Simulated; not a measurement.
# BeK3RbAs2, r2SCAN: a self-consistent calculation at fixed positions

Program: an electronic-structure code (development build), plane waves with its own PAW datasets. The cell is a crystal's, with a point defect. It was generated, and needn't be a real material.

## Input

Lengths are in Å, energies in eV and positions fractional. Keys for the starting density, mixing and convergence are left out.

```yaml
crystal:
  lattice:
    - [2.876411, 5.034059, -0.004672]
    - [-2.92824, 5.063983, 0.028891]
    - [-0.033533, -3.344842, 8.743575]
  atoms:
    - { symbol: Be, position: [0.029853, 0.972056, 0.017951] }
    - { symbol: K, position: [0.352052, 0.406176, 0.140235] }
    - { symbol: Rb, position: [0.618156, 0.657007, 0.88317] }
    - { symbol: As, position: [0.094588, 0.054712, 0.255544] }
    - { symbol: As, position: [0.890326, 0.908163, 0.767437] }
    - { symbol: K, position: [0.198103, 0.197821, 0.596706] }
    - { symbol: K, position: [0.776124, 0.785849, 0.361018] }
kpoints:
  mp_grid: { grid: [4, 4, 2], shift: [0.5, 0.0, 0.5] }
magnetization:
  spin_polarized: false
scf:
  occupations: { method: gaussian, width: 0.0139 }
  lower_state_search: "off"
hamiltonian:
  pseudopotentials: { kind: paw }
  xc: r2scan
basis:
  ecutwfc: 500
```

## Result

- Free energy: -17731.2977 eV per cell, -2533.0425 eV per atom (its zero depends on the PAW datasets)
- Energy extrapolated to zero smearing: -17731.2977 eV per cell
- Valence electrons: 68
- k-points at the start of the run: 16
- Spin: not polarised

Electrons near each atom are the smooth valence density's integral over a sphere (radii in Å: Be 1.31, K 1.40, Rb 1.40, As 1.40). The spheres may overlap, only waves up to 11 Å⁻¹ are summed, and the values aren't ionic charges.

| Atom | Electrons |
|---|---|
| Be 1 | 1.88 |
| K 2 | 7.83 |
| Rb 3 | 7.48 |
| As 4 | 14.14 |
| As 5 | 14.02 |
| K 6 | 7.84 |
| K 7 | 7.82 |

Long-wave Fourier components of the smooth valence density, as its integral over the cell times exp(-iG·r), in electrons:

| h k l | d, Å | Re | Im |
|---|---|---|---|
| 0 0 1 | 8.751 | 1.99 | -2.74 |
| 0 1 0 | 4.975 | 19.0 | 4.65 |
| 1 1 -1 | 4.954 | 18.4 | 6.31 |
| 1 0 0 | 4.914 | 16.6 | -0.19 |
| 1 1 0 | 4.720 | 0.36 | 0.89 |
| 0 1 -1 | 4.697 | 1.91 | 3.04 |
| 1 0 -1 | 4.693 | 6.87 | 2.11 |
| 0 0 2 | 4.376 | -23.3 | 3.24 |
| 0 1 1 | 4.029 | -14.8 | 3.78 |
| 1 1 -2 | 3.993 | -14.4 | -3.81 |
| 1 0 1 | 3.968 | -18.7 | 1.10 |
| 1 1 1 | 3.648 | -0.49 | 0.25 |
| 1 0 -2 | 3.639 | 3.66 | -3.70 |
| 0 1 -2 | 3.619 | 1.14 | -8.01 |

This state isn't known to be the ground state.
